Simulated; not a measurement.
# Mo2Ta2N2, PBE +U: a self-consistent calculation at fixed positions

Program: an electronic-structure code (development build), plane waves with its own PAW datasets. The cell matches entry 1525430 of the Crystallography Open Database, at 0.976 times its volume per atom.

## Input

Lengths are in Å, energies in eV and positions fractional. Keys for the starting density, mixing and convergence are left out.

```yaml
crystal:
  lattice:
    - [3.055777, 0.0, 0.0]
    - [0.0, 3.055777, 0.0]
    - [0.0, 0.0, 7.736144]
  atoms:
    - { symbol: Mo, position: [0.0, 0.5, 0.9], spin: 2.0 }
    - { symbol: Mo, position: [0.5, 0.0, 0.1], spin: -2.0 }
    - { symbol: Ta, position: [0.0, 0.5, 0.335] }
    - { symbol: Ta, position: [0.5, 0.0, 0.665] }
    - { symbol: "N", position: [0.0, 0.5, 0.617] }
    - { symbol: "N", position: [0.5, 0.0, 0.383] }
kpoints:
  mp_grid: { grid: [6, 6, 3], shift: [0.5, 0.5, 0.0] }
magnetization:
  spin_polarized: true
scf:
  occupations: { method: gaussian, width: 0.0123 }
  lower_state_search: "off"
hamiltonian:
  pseudopotentials: { kind: paw }
  xc: pbe
  hubbard:
    projectors: all-electron-ortho-atomic
    sites:
      - { l: d, u_eff: 3.64, site: 0 }
      - { l: d, u_eff: 3.64, site: 1 }
      - { l: p, u_eff: 0.0, site: 4 }
      - { l: p, u_eff: 0.0, site: 5 }
    v: [{ species: [Mo, "N"], l: [d, p], v: 0.63, r_cut: 2.627 }]
basis:
  ecutwfc: 420
```

## Result

- Free energy: -30540.3304 eV per cell, -5090.0551 eV per atom (its zero depends on the PAW datasets)
- Energy extrapolated to zero smearing: -30540.3303 eV per cell
- Valence electrons: 64
- k-points at the start of the run: 12
- Spin: collinear
- Total spin moment of the cell: about -0.1 μB

Electrons near each atom are the smooth valence density's integral over a sphere (radii in Å: Mo 1.40, Ta 1.40, N 1.02). The spheres may overlap, only waves up to 11 Å⁻¹ are summed, and the values aren't ionic charges. The spin moments are the program's own, from other spheres that don't overlap.

| Atom | Electrons | Spin moment, μB |
|---|---|---|
| Mo 1 | 13.07 | -0.01 |
| Mo 2 | 13.07 | -0.01 |
| Ta 3 | 11.61 | -0.01 |
| Ta 4 | 11.61 | -0.01 |
| N 5 | 5.13 | 0.00 |
| N 6 | 5.13 | 0.00 |

Long-wave Fourier components of the smooth valence density, as its integral over the cell times exp(-iG·r), in electrons:

| h k l | d, Å | Re | Im |
|---|---|---|---|
| 0 0 1 | 7.736 | 1.88 | 0.00 |
| 0 0 2 | 3.868 | -1.36 | 0.00 |
| 0 1 1 | 2.842 | 0.00 | -2.28 |
| 0 1 -1 | 2.842 | 0.00 | 2.28 |
| 1 0 1 | 2.842 | 0.00 | 2.28 |
| 1 0 -1 | 2.842 | 0.00 | -2.28 |
| 0 0 3 | 2.579 | 10.0 | 0.00 |
| 0 1 2 | 2.398 | 0.00 | -14.1 |
| 0 1 -2 | 2.398 | 0.00 | 14.1 |
| 1 0 2 | 2.398 | 0.00 | 14.1 |
| 1 0 -2 | 2.398 | 0.00 | -14.1 |
| 1 1 0 | 2.161 | -22.6 | 0.00 |
| 1 -1 0 | 2.161 | -22.6 | 0.00 |
| 1 1 1 | 2.081 | -0.33 | 0.00 |

This state isn't known to be the ground state.
